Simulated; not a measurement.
# Er3Ge2NiAl3, a composed functional: a self-consistent calculation at fixed positions

Program: an electronic-structure code (development build), plane waves with its own PAW datasets. The cell is strained, with displaced atoms. It was generated, and needn't be a real material.

## Input

Lengths are in Å, energies in eV and positions fractional. Keys for the starting density, mixing and convergence are left out.

```yaml
crystal:
  lattice:
    - [7.07117, -0.085047, -0.05034]
    - [-3.609238, 5.663461, -0.031469]
    - [-0.030546, -0.039684, 4.26868]
  atoms:
    - { symbol: Er, position: [0.010635, 0.40779, 0.466997] }
    - { symbol: Er, position: [0.397961, 0.992691, 0.525324] }
    - { symbol: Er, position: [0.580248, 0.567764, 0.509959] }
    - { symbol: Ge, position: [0.659716, 0.322139, 0.040201] }
    - { symbol: Ge, position: [0.32338, 0.659375, 0.012951] }
    - { symbol: Ni, position: [0.006898, 0.010566, 0.508265] }
    - { symbol: Al, position: [0.780162, 0.998788, 0.99194] }
    - { symbol: Al, position: [0.228288, 0.217777, 0.003336] }
    - { symbol: Al, position: [0.010112, 0.774596, 0.03099] }
kpoints:
  mp_grid: { grid: [3, 3, 4], shift: [0.0, 0.5, 0.0] }
magnetization:
  spin_polarized: false
scf:
  occupations: { method: fermi_dirac }
hamiltonian:
  pseudopotentials: { kind: paw }
  xc: { exchange: r2scan, correlation: pbe }
basis:
  ecutwfc: 500
```

## Result

- Free energy: -52360.3585 eV per cell, -5817.8176 eV per atom (its zero depends on the PAW datasets)
- Energy extrapolated to zero smearing: -52359.7874 eV per cell
- Valence electrons: 121
- k-points at the start of the run: 19
- Spin: not polarised

Electrons near each atom are the smooth valence density's integral over a sphere (radii in Å: Er 1.40, Ge 1.40, Ni 1.38, Al 1.40). The spheres may overlap, only waves up to 11 Å⁻¹ are summed, and the values aren't ionic charges.

| Atom | Electrons |
|---|---|
| Er 1 | 20.08 |
| Er 2 | 20.03 |
| Er 3 | 20.01 |
| Ge 4 | 13.21 |
| Ge 5 | 13.22 |
| Ni 6 | 17.76 |
| Al 7 | 2.13 |
| Al 8 | 2.29 |
| Al 9 | 2.21 |

Long-wave Fourier components of the smooth valence density, as its integral over the cell times exp(-iG·r), in electrons:

| h k l | d, Å | Re | Im |
|---|---|---|---|
| 1 -1 0 | 6.053 | -5.94 | -0.44 |
| 1 0 0 | 5.916 | -6.11 | -5.07 |
| 0 1 0 | 5.619 | -7.28 | -3.49 |
| 0 0 1 | 4.268 | -40.8 | -2.99 |
| 2 -1 0 | 3.534 | 15.1 | 33.6 |
| 1 0 -1 | 3.499 | -14.9 | 6.31 |
| 1 -1 -1 | 3.491 | -16.4 | -3.51 |
| 1 -1 1 | 3.485 | -12.9 | 4.68 |
| 0 1 -1 | 3.431 | -8.00 | -4.85 |
| 1 0 1 | 3.425 | -10.5 | -1.22 |
| 0 1 1 | 3.367 | -15.4 | 8.49 |
| 1 -2 0 | 3.345 | 12.1 | -26.7 |
| 1 1 0 | 3.276 | 18.2 | -27.6 |
| 2 -2 0 | 3.026 | 27.9 | -1.99 |

This state isn't known to be the ground state.
